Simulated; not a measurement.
# Fe2AlSb2, revPBE: a self-consistent calculation at fixed positions

Program: an electronic-structure code (development build), plane waves with its own PAW datasets. The cell is a known structure type with other elements put in, then strained and with its atoms displaced. It was generated, and needn't be a real material.

## Input

Lengths are in Å, energies in eV and positions fractional. Keys for the starting density, mixing and convergence are left out.

```yaml
crystal:
  lattice:
    - [3.57472, 0.011687, 0.001569]
    - [1.765362, -6.692534, -0.006084]
    - [-0.001534, -0.003567, -3.4698]
  atoms:
    - { symbol: Fe, position: [0.15816, 0.697883, 0.017406] }
    - { symbol: Fe, position: [0.813897, 0.303817, 0.982105] }
    - { symbol: Al, position: [0.538787, 0.995929, 0.475462] }
    - { symbol: Sb, position: [0.720435, 0.594349, 0.528548] }
    - { symbol: Sb, position: [0.283719, 0.404026, 0.503644] }
kpoints:
  mp_grid: { grid: [5, 3, 5], shift: [0.0, 0.0, 0.0] }
magnetization:
  spin_polarized: false
scf:
  occupations: { method: fermi_dirac }
  lower_state_search: "off"
hamiltonian:
  pseudopotentials: { kind: paw }
  xc: revpbe
basis:
  ecutwfc: 420
```

## Result

- Free energy: -22476.1393 eV per cell, -4495.2279 eV per atom (its zero depends on the PAW datasets)
- Energy extrapolated to zero smearing: -22476.0453 eV per cell
- Valence electrons: 65
- k-points at the start of the run: 38
- Spin: not polarised

Electrons near each atom are the smooth valence density's integral over a sphere (radii in Å: Fe 1.40, Al 1.40, Sb 1.40). The spheres may overlap, only waves up to 11 Å⁻¹ are summed, and the values aren't ionic charges.

| Atom | Electrons |
|---|---|
| Fe 1 | 15.93 |
| Fe 2 | 15.97 |
| Al 3 | 1.81 |
| Sb 4 | 14.31 |
| Sb 5 | 14.30 |

Long-wave Fourier components of the smooth valence density, as its integral over the cell times exp(-iG·r), in electrons:

| h k l | d, Å | Re | Im |
|---|---|---|---|
| 0 1 0 | 6.698 | -29.3 | 0.00 |
| 0 0 1 | 3.470 | 4.32 | 1.94 |
| 1 0 0 | 3.459 | 6.94 | 1.29 |
| 1 1 0 | 3.448 | 8.38 | 1.64 |
| 0 2 0 | 3.349 | -11.3 | 0.32 |
| 0 1 1 | 3.083 | 8.44 | -1.45 |
| 0 1 -1 | 3.078 | 5.04 | 1.82 |
| 1 -1 0 | 2.800 | -10.1 | -2.21 |
| 1 2 0 | 2.782 | -6.37 | -1.57 |
| 1 0 -1 | 2.451 | 15.3 | 1.31 |
| 1 0 1 | 2.448 | 9.10 | 0.47 |
| 1 1 -1 | 2.446 | 16.5 | 1.38 |
| 1 1 1 | 2.446 | 21.9 | 0.57 |
| 0 2 1 | 2.412 | -21.1 | 0.53 |

This state isn't known to be the ground state.
